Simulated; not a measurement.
# Sc2Si2I7, r2SCAN: a self-consistent calculation at fixed positions

Program: an electronic-structure code (development build), plane waves with its own PAW datasets. The cell is a known structure type with other elements put in, then strained and with its atoms displaced. It was generated, and needn't be a real material.

## Input

Lengths are in Å, energies in eV and positions fractional. Keys for the starting density, mixing and convergence are left out.

```yaml
crystal:
  lattice:
    - [4.633736, 6.183418, -0.014252]
    - [4.593164, -6.152398, 0.038976]
    - [1.49708, 0.033728, -6.666954]
  atoms:
    - { symbol: Sc, position: [0.310953, 0.710327, 0.501749] }
    - { symbol: Sc, position: [0.712779, 0.305539, 0.503235] }
    - { symbol: Si, position: [0.233025, 0.221433, 0.061383] }
    - { symbol: Si, position: [0.769368, 0.778925, 0.932754] }
    - { symbol: I, position: [0.005055, 0.00442, 0.000976] }
    - { symbol: I, position: [0.395426, 0.407508, 0.774372] }
    - { symbol: I, position: [0.607776, 0.591056, 0.244568] }
    - { symbol: I, position: [0.396485, 0.105347, 0.273711] }
    - { symbol: I, position: [0.88697, 0.60542, 0.726882] }
    - { symbol: I, position: [0.617826, 0.907672, 0.729325] }
    - { symbol: I, position: [0.102926, 0.39178, 0.265011] }
kpoints:
  mp_grid: { grid: [3, 3, 3], shift: [0.0, 0.5, 0.5] }
magnetization:
  spin_polarized: false
scf:
  occupations: { method: fermi_dirac }
  lower_state_search: "off"
hamiltonian:
  pseudopotentials: { kind: paw }
  xc: r2scan
basis:
  ecutwfc: 500
```

## Result

- Free energy: -58249.3862 eV per cell, -5295.3987 eV per atom (its zero depends on the PAW datasets)
- Energy extrapolated to zero smearing: -58249.2291 eV per cell
- Valence electrons: 149
- k-points at the start of the run: 14
- Spin: not polarised

Electrons near each atom are the smooth valence density's integral over a sphere (radii in Å: Sc 1.40, Si 1.40, I 1.40). The spheres may overlap, only waves up to 11 Å⁻¹ are summed, and the values aren't ionic charges.

| Atom | Electrons |
|---|---|
| Sc 1 | 9.36 |
| Sc 2 | 9.40 |
| Si 3 | 4.49 |
| Si 4 | 4.32 |
| I 5 | 15.51 |
| I 6 | 15.30 |
| I 7 | 15.25 |
| I 8 | 15.25 |
| I 9 | 15.26 |
| I 10 | 15.29 |
| I 11 | 15.24 |

Long-wave Fourier components of the smooth valence density, as its integral over the cell times exp(-iG·r), in electrons:

| h k l | d, Å | Re | Im |
|---|---|---|---|
| 1 0 0 | 7.291 | -13.5 | 2.02 |
| 0 1 0 | 7.259 | -14.0 | -1.48 |
| 0 0 1 | 6.671 | -3.26 | 0.06 |
| 1 -1 0 | 6.168 | 20.9 | -0.28 |
| 1 0 1 | 5.434 | -1.89 | -2.45 |
| 0 1 1 | 5.387 | -2.87 | -1.07 |
| 1 -1 1 | 4.548 | 32.6 | 0.98 |
| 0 1 -1 | 4.543 | 35.1 | -2.22 |
| 1 0 -1 | 4.532 | 35.8 | -2.23 |
| 1 -1 -1 | 4.509 | 36.8 | 0.22 |
| 1 1 0 | 4.504 | -19.0 | -1.69 |
| 1 1 1 | 4.175 | -25.0 | 2.89 |
| 2 -1 0 | 3.747 | 6.80 | -0.11 |
| 1 -2 0 | 3.734 | 1.53 | 1.12 |

This state isn't known to be the ground state.
